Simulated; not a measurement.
# Rb2F8Au2, a composed functional: a self-consistent calculation at fixed positions

Program: an electronic-structure code (development build), plane waves with its own PAW datasets. The cell is a known structure type with other elements put in, at an estimated volume. It was generated, and needn't be a real material.

## Input

Lengths are in Å, energies in eV and positions fractional. Keys for the starting density, mixing and convergence are left out.

```yaml
crystal:
  lattice:
    - [0.0, 6.341716, 0.0]
    - [6.341716, 0.0, 0.0]
    - [3.170858, 3.170858, -5.922649]
  atoms:
    - { symbol: Rb, position: [0.25, 0.25, 0.5] }
    - { symbol: Rb, position: [0.75, 0.75, 0.5] }
    - { symbol: F, position: [0.5478, 0.0478, 0.2392] }
    - { symbol: F, position: [0.0478, 0.213, 0.2392] }
    - { symbol: F, position: [0.213, 0.713, 0.2392] }
    - { symbol: F, position: [0.713, 0.5478, 0.2392] }
    - { symbol: F, position: [0.9522, 0.787, 0.7608] }
    - { symbol: F, position: [0.4522, 0.9522, 0.7608] }
    - { symbol: F, position: [0.287, 0.4522, 0.7608] }
    - { symbol: F, position: [0.787, 0.287, 0.7608] }
    - { symbol: Au, position: [0.5, 0.0, 0.0] }
    - { symbol: Au, position: [0.0, 0.5, 0.0] }
kpoints:
  mp_grid: { grid: [3, 3, 3], shift: [0.0, 0.0, 0.0] }
magnetization:
  spin_polarized: false
scf:
  occupations: { method: cold, width: 0.2082 }
  lower_state_search: "off"
hamiltonian:
  pseudopotentials: { kind: paw }
  xc: { exchange: b88, correlation: lyp }
basis:
  ecutwfc: 420
```

## Result

- Free energy: -39397.3896 eV per cell, -3283.1158 eV per atom (its zero depends on the PAW datasets)
- Energy extrapolated to zero smearing: -39397.3896 eV per cell
- Valence electrons: 112
- k-points at the start of the run: 6
- Spin: not polarised

Electrons near each atom are the smooth valence density's integral over a sphere (radii in Å: Rb 1.40, F 0.96, Au 1.40). The spheres may overlap, only waves up to 11 Å⁻¹ are summed, and the values aren't ionic charges.

| Atom | Electrons |
|---|---|
| Rb 1 | 7.47 |
| Rb 2 | 7.47 |
| F 3 | 6.62 |
| F 4 | 6.62 |
| F 5 | 6.62 |
| F 6 | 6.62 |
| F 7 | 6.62 |
| F 8 | 6.62 |
| F 9 | 6.62 |
| F 10 | 6.62 |
| Au 11 | 17.64 |
| Au 12 | 17.64 |

Long-wave Fourier components of the smooth valence density, as its integral over the cell times exp(-iG·r), in electrons:

| h k l | d, Å | Re | Im |
|---|---|---|---|
| 0 0 1 | 5.923 | 22.0 | 0.00 |
| 1 1 1 | 4.484 | -29.7 | 0.00 |
| 1 -1 0 | 4.484 | -29.7 | 0.00 |
| 1 1 0 | 3.575 | -37.1 | 0.00 |
| 1 1 2 | 3.575 | -37.1 | 0.00 |
| 1 -1 1 | 3.575 | -37.1 | 0.00 |
| 1 -1 -1 | 3.575 | -37.1 | 0.00 |
| 0 2 1 | 3.171 | 10.2 | 0.00 |
| 2 0 1 | 3.171 | 10.2 | 0.00 |
| 0 0 2 | 2.961 | -11.8 | 0.00 |
| 0 2 0 | 2.795 | 12.3 | 0.00 |
| 0 2 2 | 2.795 | 12.3 | 0.00 |
| 2 0 0 | 2.795 | 12.3 | 0.00 |
| 2 0 2 | 2.795 | 12.3 | 0.00 |

This state isn't known to be the ground state.
